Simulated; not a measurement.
# ThN, PBE: a self-consistent calculation at fixed positions

Program: an electronic-structure code (development build), plane waves with its own PAW datasets. The cell is a known structure type with other elements put in, at an estimated volume. It was generated, and needn't be a real material.

## Input

Lengths are in Å, energies in eV and positions fractional. Keys for the starting density, mixing and convergence are left out.

```yaml
crystal:
  lattice:
    - [0.0, 2.644731, 2.644731]
    - [2.644731, 0.0, 2.644731]
    - [2.644731, 2.644731, 0.0]
  atoms:
    - { symbol: Th, position: [0.0, 0.0, 0.0] }
    - { symbol: "N", position: [0.5, 0.5, 0.5] }
kpoints:
  mp_grid: { grid: [6, 6, 6], shift: [0.0, 0.0, 0.0] }
magnetization:
  spin_polarized: false
scf:
  occupations: { method: gaussian, width: 0.0118 }
  lower_state_search: "off"
hamiltonian:
  pseudopotentials: { kind: paw }
  xc: pbe
basis:
  ecutwfc: 420
```

## Result

- Free energy: -13620.7195 eV per cell, -6810.3598 eV per atom (its zero depends on the PAW datasets)
- Energy extrapolated to zero smearing: -13620.7194 eV per cell
- Valence electrons: 17
- k-points at the start of the run: 16
- Spin: not polarised

Electrons near each atom are the smooth valence density's integral over a sphere (radii in Å: Th 1.40, N 1.02). The spheres may overlap, only waves up to 11 Å⁻¹ are summed, and the values aren't ionic charges.

| Atom | Electrons |
|---|---|
| Th 1 | 8.58 |
| N 2 | 4.76 |

Long-wave Fourier components of the smooth valence density, as its integral over the cell times exp(-iG·r), in electrons:

| h k l | d, Å | Re | Im |
|---|---|---|---|
| 0 0 1 | 3.054 | 0.46 | 0.00 |
| 0 1 0 | 3.054 | 0.46 | 0.00 |
| 1 0 0 | 3.054 | 0.46 | 0.00 |
| 1 1 1 | 3.054 | 0.46 | 0.00 |
| 0 1 1 | 2.645 | 5.95 | 0.00 |
| 1 0 1 | 2.645 | 5.95 | 0.00 |
| 1 1 0 | 2.645 | 5.95 | 0.00 |
| 0 1 -1 | 1.870 | 2.44 | 0.00 |
| 1 0 -1 | 1.870 | 2.44 | 0.00 |
| 1 1 2 | 1.870 | 2.44 | 0.00 |
| 1 2 1 | 1.870 | 2.44 | 0.00 |
| 1 -1 0 | 1.870 | 2.44 | 0.00 |
| 2 1 1 | 1.870 | 2.44 | 0.00 |
| 0 1 2 | 1.595 | -1.14 | 0.00 |

This state isn't known to be the ground state.
